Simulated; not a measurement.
# H8Ru2Mg4, PBE: a self-consistent calculation at fixed positions

Program: an electronic-structure code (development build), plane waves with its own PAW datasets. The cell is disordered. It was generated, and needn't be a real material.

## Input

Lengths are in Å, energies in eV and positions fractional. Keys for the starting density, mixing and convergence are left out.

```yaml
crystal:
  lattice:
    - [5.802489, 1.723558, -0.105022]
    - [-0.406395, 3.892634, -0.135704]
    - [-0.577805, -0.86728, 6.605497]
  atoms:
    - { symbol: H, position: [0.725284, 0.522535, 0.344965] }
    - { symbol: H, position: [0.016981, 0.496348, 0.577056] }
    - { symbol: H, position: [0.475296, 0.738312, 0.720377] }
    - { symbol: H, position: [0.743396, 0.671602, 0.620335] }
    - { symbol: Ru, position: [0.60046, 0.026039, 0.058199] }
    - { symbol: Ru, position: [0.900549, 0.035585, 0.437142] }
    - { symbol: H, position: [0.453047, 0.156996, 0.376445] }
    - { symbol: H, position: [0.575749, 0.548782, 0.865108] }
    - { symbol: H, position: [0.558562, 0.88159, 0.54429] }
    - { symbol: H, position: [0.676393, 0.097375, 0.674106] }
    - { symbol: Mg, position: [0.020957, 0.852079, 0.838942] }
    - { symbol: Mg, position: [0.332728, 0.259903, 0.700279] }
    - { symbol: Mg, position: [0.954973, 0.443605, 0.131644] }
    - { symbol: Mg, position: [0.37571, 0.65547, 0.286976] }
kpoints:
  mp_grid: { grid: [3, 5, 3], shift: [0.5, 0.5, 0.5] }
magnetization:
  spin_polarized: false
scf:
  occupations: { method: fermi_dirac }
  lower_state_search: "off"
hamiltonian:
  pseudopotentials: { kind: paw }
  xc: pbe
basis:
  ecutwfc: 420
```

## Result

- Free energy: -19570.4203 eV per cell, -1397.8872 eV per atom (its zero depends on the PAW datasets)
- Energy extrapolated to zero smearing: -19570.3144 eV per cell
- Valence electrons: 80
- k-points at the start of the run: 23
- Spin: not polarised

Electrons near each atom are the smooth valence density's integral over a sphere (radii in Å: H 0.66, Ru 1.40, Mg 1.40). The spheres may overlap, only waves up to 11 Å⁻¹ are summed, and the values aren't ionic charges.

| Atom | Electrons |
|---|---|
| H 1 | 0.56 |
| H 2 | 0.58 |
| H 3 | 0.58 |
| H 4 | 0.51 |
| Ru 5 | 14.81 |
| Ru 6 | 14.81 |
| H 7 | 0.59 |
| H 8 | 0.55 |
| H 9 | 0.60 |
| H 10 | 0.57 |
| Mg 11 | 8.97 |
| Mg 12 | 9.01 |
| Mg 13 | 9.03 |
| Mg 14 | 8.95 |

Long-wave Fourier components of the smooth valence density, as its integral over the cell times exp(-iG·r), in electrons:

| h k l | d, Å | Re | Im |
|---|---|---|---|
| 0 0 1 | 6.566 | 2.77 | -7.57 |
| 1 0 0 | 5.913 | 3.63 | 6.57 |
| 1 0 -1 | 4.660 | -14.9 | 1.90 |
| 1 0 1 | 4.168 | 2.27 | 5.24 |
| 0 1 0 | 3.815 | 14.3 | -1.13 |
| 0 1 -1 | 3.507 | -4.56 | -2.01 |
| 1 1 0 | 3.481 | 0.94 | 14.2 |
| 1 1 -1 | 3.345 | -6.42 | 7.44 |
| 0 0 2 | 3.283 | -1.60 | -1.73 |
| 0 1 1 | 3.124 | 1.99 | 7.14 |
| 1 0 -2 | 3.017 | 2.39 | 8.46 |
| 1 -1 0 | 2.987 | -1.11 | 9.61 |
| 2 0 0 | 2.957 | 16.1 | 13.8 |
| 1 1 1 | 2.862 | -20.9 | -2.85 |

This state isn't known to be the ground state.
